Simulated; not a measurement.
# Na4Te4, r2SCAN: a self-consistent calculation at fixed positions

Program: an electronic-structure code (development build), plane waves with its own PAW datasets. The cell is a crystal's, with a point defect. It was generated, and needn't be a real material.

## Input

Lengths are in Å, energies in eV and positions fractional. Keys for the starting density, mixing and convergence are left out.

```yaml
crystal:
  lattice:
    - [-3.805733, 7.62143, 3.811564]
    - [3.80873, 0.00197, 3.81062]
    - [3.810543, 3.813042, 0.000157]
  atoms:
    - { symbol: Na, position: [0.086339, 0.204803, 0.080681] }
    - { symbol: Te, position: [0.526466, 0.695972, 0.149773] }
    - { symbol: Na, position: [0.433845, 0.348643, 0.837221] }
    - { symbol: Na, position: [0.960173, 0.783423, 0.874322] }
    - { symbol: Te, position: [0.215616, 0.542334, 0.385325] }
    - { symbol: Te, position: [0.670568, 0.047303, 0.437919] }
    - { symbol: Te, position: [0.344375, 0.978383, 0.604668] }
    - { symbol: Na, position: [0.808416, 0.377851, 0.729743] }
kpoints:
  mp_grid: { grid: [2, 4, 4], shift: [0.0, 0.0, 0.5] }
magnetization:
  spin_polarized: false
scf:
  occupations: { method: fermi_dirac }
  lower_state_search: "off"
hamiltonian:
  pseudopotentials: { kind: paw }
  xc: r2scan
basis:
  ecutwfc: 500
```

## Result

- Free energy: -33934.9601 eV per cell, -4241.8700 eV per atom (its zero depends on the PAW datasets)
- Energy extrapolated to zero smearing: -33934.8909 eV per cell
- Valence electrons: 100
- k-points at the start of the run: 16
- Spin: not polarised

Electrons near each atom are the smooth valence density's integral over a sphere (radii in Å: Na 1.40, Te 1.40). The spheres may overlap, only waves up to 11 Å⁻¹ are summed, and the values aren't ionic charges.

| Atom | Electrons |
|---|---|
| Na 1 | 8.25 |
| Te 2 | 14.12 |
| Na 3 | 8.30 |
| Na 4 | 8.17 |
| Te 5 | 14.11 |
| Te 6 | 14.07 |
| Te 7 | 14.12 |
| Na 8 | 8.23 |

Long-wave Fourier components of the smooth valence density, as its integral over the cell times exp(-iG·r), in electrons:

| h k l | d, Å | Re | Im |
|---|---|---|---|
| 1 0 0 | 8.798 | -16.2 | -9.14 |
| 1 0 1 | 4.597 | 5.16 | 8.71 |
| 0 1 1 | 4.595 | -1.90 | 7.86 |
| 0 1 0 | 4.595 | 1.91 | 1.61 |
| 1 1 1 | 4.401 | 7.14 | -14.6 |
| 0 0 1 | 4.401 | -8.15 | 0.45 |
| 2 0 0 | 4.399 | -1.28 | -0.59 |
| 1 -1 0 | 4.398 | -8.13 | 12.3 |
| 2 0 1 | 3.811 | 2.62 | 0.45 |
| 1 1 0 | 3.811 | -2.54 | 1.73 |
| 1 -1 -1 | 3.809 | -4.37 | -0.16 |
| 2 1 1 | 3.498 | -2.01 | 3.00 |
| 1 0 -1 | 3.497 | 11.2 | -1.32 |
| 2 -1 0 | 3.495 | 0.83 | -11.3 |

This state isn't known to be the ground state.
